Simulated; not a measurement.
# Si2Ru2La, r2SCAN: a self-consistent calculation at fixed positions

Program: an electronic-structure code (development build), plane waves with its own PAW datasets. The cell is a known structure type with other elements put in, then strained and with its atoms displaced. It was generated, and needn't be a real material.

## Input

Lengths are in Å, energies in eV and positions fractional. Keys for the starting density, mixing and convergence are left out.

```yaml
crystal:
  lattice:
    - [0.024328, 4.282434, 0.010158]
    - [4.279045, 0.024328, -0.001448]
    - [2.153347, 2.141737, -4.904612]
  atoms:
    - { symbol: Si, position: [0.353941, 0.372062, 0.258611] }
    - { symbol: Si, position: [0.63277, 0.627576, 0.748916] }
    - { symbol: Ru, position: [0.743791, 0.228776, 0.529996] }
    - { symbol: Ru, position: [0.242876, 0.746171, 0.49818] }
    - { symbol: La, position: [0.970163, 0.969813, 0.004143] }
kpoints:
  mp_grid: { grid: [5, 5, 4], shift: [0.0, 0.0, 0.5] }
magnetization:
  spin_polarized: false
scf:
  occupations: { method: fermi_dirac }
  lower_state_search: "off"
hamiltonian:
  pseudopotentials: { kind: paw }
  xc: r2scan
basis:
  ecutwfc: 500
```

## Result

- Free energy: -19328.4963 eV per cell, -3865.6993 eV per atom (its zero depends on the PAW datasets)
- Energy extrapolated to zero smearing: -19328.4509 eV per cell
- Valence electrons: 51
- k-points at the start of the run: 50
- Spin: not polarised

Electrons near each atom are the smooth valence density's integral over a sphere (radii in Å: Si 1.40, Ru 1.40, La 1.40). The spheres may overlap, only waves up to 11 Å⁻¹ are summed, and the values aren't ionic charges.

| Atom | Electrons |
|---|---|
| Si 1 | 3.72 |
| Si 2 | 3.85 |
| Ru 3 | 15.34 |
| Ru 4 | 15.32 |
| La 5 | 8.23 |

Long-wave Fourier components of the smooth valence density, as its integral over the cell times exp(-iG·r), in electrons:

| h k l | d, Å | Re | Im |
|---|---|---|---|
| 0 0 1 | 4.909 | -19.1 | 2.15 |
| 1 0 0 | 3.932 | 3.34 | 1.01 |
| 0 1 1 | 3.924 | 4.17 | 1.01 |
| 0 1 0 | 3.921 | 4.37 | 1.21 |
| 1 0 1 | 3.918 | 0.41 | 1.01 |
| 1 1 1 | 3.044 | -13.5 | 0.82 |
| 1 -1 0 | 3.010 | -13.2 | 0.81 |
| 1 0 -1 | 2.606 | 5.60 | 0.92 |
| 0 1 2 | 2.600 | 1.53 | 0.59 |
| 0 1 -1 | 2.599 | 1.36 | 0.24 |
| 1 0 2 | 2.594 | 7.18 | -0.07 |
| 1 1 0 | 2.590 | 19.1 | 3.08 |
| 1 1 2 | 2.584 | 19.2 | 0.01 |
| 1 -1 -1 | 2.570 | 19.2 | 0.90 |

This state isn't known to be the ground state.
